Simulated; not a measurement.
# Gd2Zn6Bi3, r2SCAN: a self-consistent calculation at fixed positions

Program: an electronic-structure code (development build), plane waves with its own PAW datasets. The cell is a slab in vacuum. It was generated, and needn't be a real material.

## Input

Lengths are in Å, energies in eV and positions fractional. Keys for the starting density, mixing and convergence are left out.

```yaml
crystal:
  lattice:
    - [8.262104, 0.0, 0.0]
    - [4.264797, 8.139303, 0.0]
    - [0.0, 0.0, 20.13987219]
  atoms:
    - { symbol: Gd, position: [0.314953, 0.385481, 0.42204836] }
    - { symbol: Gd, position: [0.55757, 0.86628, 0.5492837] }
    - { symbol: Zn, position: [0.608833, 0.474618, 0.52929629] }
    - { symbol: Zn, position: [0.14925, 0.250688, 0.5722009] }
    - { symbol: Zn, position: [0.969338, 0.775089, 0.44484929] }
    - { symbol: Bi, position: [0.327562, 0.707624, 0.46083576] }
    - { symbol: Bi, position: [0.531639, 0.218692, 0.57795164] }
    - { symbol: Bi, position: [0.919323, 0.548073, 0.50927919] }
    - { symbol: Zn, position: [0.085642, 0.975249, 0.5234334] }
    - { symbol: Zn, position: [0.751406, 0.107018, 0.48486205] }
    - { symbol: Zn, position: [0.972718, 0.25988, 0.44946127] }
kpoints:
  mp_grid: { grid: [3, 3, 1], shift: [0.5, 0.0, 0.0] }
magnetization:
  spin_polarized: false
scf:
  occupations: { method: methfessel_paxton, width: 0.0222 }
hamiltonian:
  pseudopotentials: { kind: paw }
  xc: r2scan
efield:
  axis: 3
  dipole_correction: true
  amplitude: -0.231
basis:
  ecutwfc: 500
```

## Result

- Free energy: -75860.0535 eV per cell, -6896.3685 eV per atom (its zero depends on the PAW datasets)
- Energy extrapolated to zero smearing: -75860.0535 eV per cell
- Valence electrons: 153
- k-points at the start of the run: 5
- Spin: not polarised

Electrons near each atom are the smooth valence density's integral over a sphere (radii in Å: Gd 1.40, Zn 1.40, Bi 1.40). The spheres may overlap, only waves up to 11 Å⁻¹ are summed, and the values aren't ionic charges.

| Atom | Electrons |
|---|---|
| Gd 1 | 15.80 |
| Gd 2 | 15.80 |
| Zn 3 | 11.04 |
| Zn 4 | 10.96 |
| Zn 5 | 11.10 |
| Bi 6 | 13.01 |
| Bi 7 | 12.95 |
| Bi 8 | 12.99 |
| Zn 9 | 11.08 |
| Zn 10 | 11.23 |
| Zn 11 | 11.01 |

Long-wave Fourier components of the smooth valence density, as its integral over the cell times exp(-iG·r), in electrons:

| h k l | d, Å | Re | Im |
|---|---|---|---|
| 0 0 1 | 20.140 | -143 | 1.68 |
| 0 0 2 | 10.070 | 116 | -2.76 |
| 0 1 0 | 8.139 | -5.26 | -13.2 |
| 0 1 1 | 7.546 | 9.88 | 18.8 |
| 0 1 -1 | 7.546 | -0.89 | 1.76 |
| 1 1 0 | 7.416 | -0.02 | 7.94 |
| 1 0 0 | 7.318 | 0.89 | -4.05 |
| 1 1 1 | 6.959 | 6.44 | -13.1 |
| 1 1 -1 | 6.959 | -9.25 | 1.84 |
| 1 0 1 | 6.878 | -9.11 | -7.86 |
| 1 0 -1 | 6.878 | 4.62 | 11.8 |
| 0 0 3 | 6.713 | -79.2 | 3.03 |
| 0 1 2 | 6.330 | -11.4 | -17.1 |
| 0 1 -2 | 6.330 | 6.45 | 12.1 |

This state isn't known to be the ground state.
